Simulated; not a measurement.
# La2Si2Nd2, PBE: a self-consistent calculation at fixed positions

Program: an electronic-structure code (development build), plane waves with its own PAW datasets. The cell is a known structure type with other elements put in, at an estimated volume. It was generated, and needn't be a real material.

## Input

Lengths are in Å, energies in eV and positions fractional. Keys for the starting density, mixing and convergence are left out.

```yaml
crystal:
  lattice:
    - [4.440196, 0.0, 0.0]
    - [0.0, 4.440196, 0.0]
    - [0.0, 0.0, 8.465542]
  atoms:
    - { symbol: La, position: [0.75, 0.25, 0.0] }
    - { symbol: La, position: [0.25, 0.75, 0.0] }
    - { symbol: Si, position: [0.25, 0.25, 0.225] }
    - { symbol: Si, position: [0.75, 0.75, 0.775] }
    - { symbol: Nd, position: [0.25, 0.25, 0.652] }
    - { symbol: Nd, position: [0.75, 0.75, 0.348] }
kpoints:
  mp_grid: { grid: [4, 4, 2], shift: [0.0, 0.0, 0.0] }
magnetization:
  spin_polarized: false
scf:
  occupations: { method: fermi_dirac, width: 0.0943 }
  lower_state_search: "off"
hamiltonian:
  pseudopotentials: { kind: paw }
  xc: pbe
basis:
  ecutwfc: 420
```

## Result

- Free energy: -28431.7654 eV per cell, -4738.6276 eV per atom (its zero depends on the PAW datasets)
- Energy extrapolated to zero smearing: -28431.1089 eV per cell
- Valence electrons: 58
- k-points at the start of the run: 12
- Spin: not polarised

Electrons near each atom are the smooth valence density's integral over a sphere (radii in Å: La 1.40, Si 1.40, Nd 1.40). The spheres may overlap, only waves up to 11 Å⁻¹ are summed, and the values aren't ionic charges.

| Atom | Electrons |
|---|---|
| La 1 | 8.56 |
| La 2 | 8.56 |
| Si 3 | 3.32 |
| Si 4 | 3.32 |
| Nd 5 | 11.46 |
| Nd 6 | 11.46 |

Long-wave Fourier components of the smooth valence density, as its integral over the cell times exp(-iG·r), in electrons:

| h k l | d, Å | Re | Im |
|---|---|---|---|
| 0 0 1 | 8.466 | 5.81 | 0.00 |
| 0 0 2 | 4.233 | 2.35 | 0.00 |
| 0 1 1 | 3.932 | 10.1 | 0.00 |
| 0 1 -1 | 3.932 | -10.1 | 0.00 |
| 1 0 1 | 3.932 | 10.1 | 0.00 |
| 1 0 -1 | 3.932 | -10.1 | 0.00 |
| 1 1 0 | 3.140 | -7.64 | 0.00 |
| 1 -1 0 | 3.140 | 7.64 | 0.00 |
| 0 1 2 | 3.064 | -13.4 | 0.00 |
| 0 1 -2 | 3.064 | 13.4 | 0.00 |
| 1 0 2 | 3.064 | -13.4 | 0.00 |
| 1 0 -2 | 3.064 | 13.4 | 0.00 |
| 1 1 1 | 2.944 | 14.7 | 0.00 |
| 1 1 -1 | 2.944 | 14.7 | 0.00 |

This state isn't known to be the ground state.
